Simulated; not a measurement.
# Pb2Ti2O6, PBE +U: a self-consistent calculation at fixed positions

Program: an electronic-structure code (development build), plane waves with its own PAW datasets. The cell matches entry 2107523 of the Crystallography Open Database, at 0.990 times its volume per atom.

## Input

Lengths are in Å, energies in eV and positions fractional. Keys for the starting density, mixing and convergence are left out.

```yaml
crystal:
  lattice:
    - [3.89863073, 3.89863073, 0.0]
    - [0.0, 3.89863073, 4.11052042]
    - [3.89863073, 0.0, 4.11052042]
  atoms:
    - { symbol: Pb, position: [0.0, 0.0, 0.0] }
    - { symbol: Pb, position: [0.5, 0.5, 0.5] }
    - { symbol: Ti, position: [0.23265, 0.26735, 0.26735] }
    - { symbol: Ti, position: [0.73265, 0.76735, 0.76735] }
    - { symbol: O, position: [0.449, 0.051, 0.051] }
    - { symbol: O, position: [0.949, 0.551, 0.551] }
    - { symbol: O, position: [0.4475, 0.5525, 0.0525] }
    - { symbol: O, position: [0.9475, 0.0525, 0.5525] }
    - { symbol: O, position: [0.4475, 0.0525, 0.5525] }
    - { symbol: O, position: [0.9475, 0.5525, 0.0525] }
kpoints:
  mp_grid: { grid: [4, 4, 4], shift: [0.0, 0.5, 0.5] }
magnetization:
  spin_polarized: true
scf:
  occupations: { method: fermi_dirac }
hamiltonian:
  pseudopotentials: { kind: paw }
  xc: pbe
  hubbard:
    projectors: all-electron-ortho-atomic
    sites: [{ species: Ti, l: d, u_eff: 1.25 }]
basis:
  ecutwfc: 420
```

## Result

- Free energy: -32222.6671 eV per cell, -3222.2667 eV per atom (its zero depends on the PAW datasets)
- Energy extrapolated to zero smearing: -32222.6671 eV per cell
- Valence electrons: 88
- k-points at the start of the run: 11
- Spin: collinear, with every site's spin moment under 0.01 μB

Electrons near each atom are the smooth valence density's integral over a sphere (radii in Å: Pb 1.40, Ti 1.40, O 0.95). The spheres may overlap, only waves up to 11 Å⁻¹ are summed, and the values aren't ionic charges.

| Atom | Electrons |
|---|---|
| Pb 1 | 11.84 |
| Pb 2 | 11.84 |
| Ti 3 | 12.03 |
| Ti 4 | 12.03 |
| O 5 | 5.71 |
| O 6 | 5.71 |
| O 7 | 5.72 |
| O 8 | 5.72 |
| O 9 | 5.72 |
| O 10 | 5.72 |

Long-wave Fourier components of the smooth valence density, as its integral over the cell times exp(-iG·r), in electrons:

| h k l | d, Å | Re | Im |
|---|---|---|---|
| 0 1 1 | 4.111 | -6.01 | 10.2 |
| 1 0 1 | 3.899 | -8.65 | 0.00 |
| 1 1 0 | 3.899 | -8.65 | 0.00 |
| 1 0 -1 | 2.829 | 20.4 | -2.22 |
| 1 1 2 | 2.829 | 20.4 | 2.22 |
| 1 2 1 | 2.829 | 20.4 | 2.22 |
| 1 -1 0 | 2.829 | 20.4 | -2.22 |
| 2 1 1 | 2.757 | 18.4 | 0.00 |
| 0 1 -1 | 2.757 | 18.4 | 0.00 |
| 2 0 0 | 2.289 | 16.9 | 10.8 |
| 2 2 2 | 2.289 | 16.9 | -10.8 |
| 0 0 2 | 2.289 | 16.9 | -10.8 |
| 0 2 0 | 2.289 | 16.9 | -10.8 |
| 0 2 2 | 2.055 | 22.8 | -22.5 |

This state isn't known to be the ground state.
